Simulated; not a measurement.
# Ca16O15C, PBE: a self-consistent calculation at fixed positions

Program: an electronic-structure code (development build), plane waves with its own PAW datasets. The cell is a crystal's, with a point defect. It was generated, and needn't be a real material.

## Input

Lengths are in Å, energies in eV and positions fractional. Keys for the starting density, mixing and convergence are left out.

```yaml
crystal:
  lattice:
    - [-4.83695239, 4.83695239, 4.83695239]
    - [4.83695239, -4.83695239, 4.83695239]
    - [4.83695239, 4.83695239, -4.83695239]
  atoms:
    - { symbol: Ca, position: [0.0, 0.0, 0.0] }
    - { symbol: Ca, position: [0.0, 0.25, 0.75] }
    - { symbol: Ca, position: [0.0, 0.5, 0.5] }
    - { symbol: Ca, position: [0.0, 0.75, 0.25] }
    - { symbol: Ca, position: [0.25, 0.0, 0.75] }
    - { symbol: Ca, position: [0.25, 0.25, 0.5] }
    - { symbol: Ca, position: [0.25, 0.5, 0.25] }
    - { symbol: Ca, position: [0.25, 0.75, 0.0] }
    - { symbol: Ca, position: [0.5, 0.0, 0.5] }
    - { symbol: Ca, position: [0.5, 0.25, 0.25] }
    - { symbol: Ca, position: [0.5, 0.5, 0.0] }
    - { symbol: Ca, position: [0.5, 0.75, 0.75] }
    - { symbol: Ca, position: [0.75, 0.0, 0.25] }
    - { symbol: Ca, position: [0.75, 0.25, 0.0] }
    - { symbol: Ca, position: [0.75, 0.5, 0.75] }
    - { symbol: Ca, position: [0.75, 0.75, 0.5] }
    - { symbol: O, position: [0.5, 0.5, 0.5] }
    - { symbol: O, position: [0.5, 0.75, 0.25] }
    - { symbol: O, position: [0.5, 0.0, 0.0] }
    - { symbol: O, position: [0.5, 0.25, 0.75] }
    - { symbol: O, position: [0.75, 0.5, 0.25] }
    - { symbol: O, position: [0.75, 0.75, 0.0] }
    - { symbol: O, position: [0.75, 0.0, 0.75] }
    - { symbol: O, position: [0.75, 0.25, 0.5] }
    - { symbol: O, position: [0.0, 0.5, 0.0] }
    - { symbol: O, position: [0.0, 0.75, 0.75] }
    - { symbol: O, position: [0.0, 0.0, 0.5] }
    - { symbol: O, position: [0.0, 0.25, 0.25] }
    - { symbol: O, position: [0.25, 0.5, 0.75] }
    - { symbol: O, position: [0.25, 0.75, 0.5] }
    - { symbol: O, position: [0.25, 0.0, 0.25] }
    - { symbol: C, position: [0.25, 0.25, 0.0], spin: 2.0 }
kpoints:
  mp_grid: { grid: [3, 3, 3], shift: [0.0, 0.0, 0.0] }
magnetization:
  spin_polarized: true
scf:
  occupations: { method: fermi_dirac, width: 0.0109 }
hamiltonian:
  pseudopotentials: { kind: paw }
  xc: pbe
basis:
  ecutwfc: 420
```

## Result

- Free energy: -37880.2008 eV per cell, -1183.7563 eV per atom (its zero depends on the PAW datasets)
- Energy extrapolated to zero smearing: -37880.2008 eV per cell
- Valence electrons: 254
- k-points at the start of the run: 14 (the crystal's symmetry wasn't imposed)
- Spin: collinear

Electrons near each atom are the smooth valence density's integral over a sphere (radii in Å: Ca 1.40, O 0.95, C 1.06). The spheres may overlap, only waves up to 11 Å⁻¹ are summed, and the values aren't ionic charges. The spin moments are the program's own, from other spheres that don't overlap.

| Atom | Electrons | Spin moment, μB |
|---|---|---|
| Ca 1 | 8.68 | 0.03 |
| Ca 2 | 8.68 | 0.03 |
| Ca 3 | 8.64 | 0.00 |
| Ca 4 | 8.64 | 0.00 |
| Ca 5 | 8.68 | 0.03 |
| Ca 6 | 8.64 | 0.00 |
| Ca 7 | 8.68 | 0.03 |
| Ca 8 | 8.63 | 0.00 |
| Ca 9 | 8.64 | 0.00 |
| Ca 10 | 8.68 | 0.03 |
| Ca 11 | 8.68 | 0.03 |
| Ca 12 | 8.64 | 0.00 |
| Ca 13 | 8.64 | 0.00 |
| Ca 14 | 8.64 | 0.00 |
| Ca 15 | 8.64 | 0.00 |
| Ca 16 | 8.64 | 0.00 |
| O 17 | 5.66 | 0.01 |
| O 18 | 5.66 | 0.01 |
| O 19 | 5.66 | 0.01 |
| O 20 | 5.66 | 0.01 |
| O 21 | 5.66 | 0.01 |
| O 22 | 5.65 | 0.02 |
| O 23 | 5.66 | 0.01 |
| O 24 | 5.65 | 0.02 |
| O 25 | 5.66 | 0.01 |
| O 26 | 5.66 | 0.01 |
| O 27 | 5.66 | 0.01 |
| O 28 | 5.66 | 0.01 |
| O 29 | 5.66 | 0.01 |
| O 30 | 5.65 | 0.02 |
| O 31 | 5.66 | 0.01 |
| C 32 | 3.58 | 1.15 |

Long-wave Fourier components of the smooth valence density, as its integral over the cell times exp(-iG·r), in electrons:

| h k l | d, Å | Re | Im |
|---|---|---|---|
| 0 0 1 | 6.840 | -2.04 | 0.00 |
| 0 1 0 | 6.840 | 0.00 | 2.10 |
| 0 1 -1 | 6.840 | 0.00 | 2.10 |
| 1 0 0 | 6.840 | 0.00 | 2.04 |
| 1 0 -1 | 6.840 | 0.00 | 2.04 |
| 1 -1 0 | 6.840 | -2.10 | 0.00 |
| 1 1 -1 | 4.837 | 2.13 | 0.00 |
| 1 -1 1 | 4.837 | -2.13 | 0.00 |
| 1 -1 -1 | 4.837 | -2.13 | 0.00 |
| 2 0 -1 | 3.949 | 2.11 | 0.00 |
| 2 -1 0 | 3.949 | 0.00 | 2.15 |
| 0 1 1 | 3.949 | 0.00 | 2.15 |
| 0 1 -2 | 3.949 | 0.00 | 2.15 |
| 0 2 -1 | 3.949 | 2.32 | 0.00 |

This state isn't known to be the ground state.
